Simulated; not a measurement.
# La3Ag3, revPBE: a self-consistent calculation at fixed positions

Program: an electronic-structure code (development build), plane waves with its own PAW datasets. The cell is a slab in vacuum. It was generated, and needn't be a real material.

## Input

Lengths are in Å, energies in eV and positions fractional. Keys for the starting density, mixing and convergence are left out.

```yaml
crystal:
  lattice:
    - [3.841197, 0.0, 0.0]
    - [-0.015692, 3.704401, 0.0]
    - [0.0, 0.0, 26.40351221]
  atoms:
    - { symbol: La, position: [0.473425, 0.521468, 0.32192687] }
    - { symbol: La, position: [0.399, 0.559882, 0.48529772] }
    - { symbol: La, position: [0.471983, 0.622503, 0.60931687] }
    - { symbol: Ag, position: [0.985206, 0.002139, 0.40604721] }
    - { symbol: Ag, position: [0.869562, 0.994083, 0.5452755] }
    - { symbol: Ag, position: [0.95196, 0.104203, 0.67807313] }
kpoints:
  mp_grid: { grid: [5, 5, 1], shift: [0.5, 0.5, 0.0] }
magnetization:
  spin_polarized: false
scf:
  occupations: { method: fermi_dirac, width: 0.0687 }
  lower_state_search: "off"
hamiltonian:
  pseudopotentials: { kind: paw }
  xc: revpbe
efield:
  axis: 3
  dipole_correction: true
basis:
  ecutwfc: 420
```

## Result

- Free energy: -41558.6993 eV per cell, -6926.4499 eV per atom (its zero depends on the PAW datasets)
- Energy extrapolated to zero smearing: -41558.6402 eV per cell
- Valence electrons: 90
- k-points at the start of the run: 13
- Spin: not polarised

Electrons near each atom are the smooth valence density's integral over a sphere (radii in Å: La 1.40, Ag 1.40). The spheres may overlap, only waves up to 11 Å⁻¹ are summed, and the values aren't ionic charges.

| Atom | Electrons |
|---|---|
| La 1 | 8.15 |
| La 2 | 8.28 |
| La 3 | 8.33 |
| Ag 4 | 18.00 |
| Ag 5 | 18.30 |
| Ag 6 | 17.97 |

Long-wave Fourier components of the smooth valence density, as its integral over the cell times exp(-iG·r), in electrons:

| h k l | d, Å | Re | Im |
|---|---|---|---|
| 0 0 1 | 26.404 | -66.0 | 7.91 |
| 0 0 2 | 13.202 | 17.1 | -7.50 |
| 0 0 3 | 8.801 | 14.0 | -0.11 |
| 0 0 4 | 6.601 | -11.2 | 4.65 |
| 0 0 5 | 5.281 | -4.24 | 2.13 |
| 0 0 6 | 4.401 | 5.61 | -16.4 |
| 1 0 0 | 3.841 | 23.1 | 11.2 |
| 1 0 1 | 3.801 | -23.3 | 0.10 |
| 1 0 -1 | 3.801 | -9.97 | -17.7 |
| 0 0 7 | 3.772 | 8.43 | 25.5 |
| 0 1 0 | 3.704 | 26.2 | -1.93 |
| 1 0 2 | 3.688 | 11.2 | 1.41 |
| 1 0 -2 | 3.688 | -5.10 | 6.44 |
| 0 1 1 | 3.668 | -14.4 | 7.11 |

This state isn't known to be the ground state.
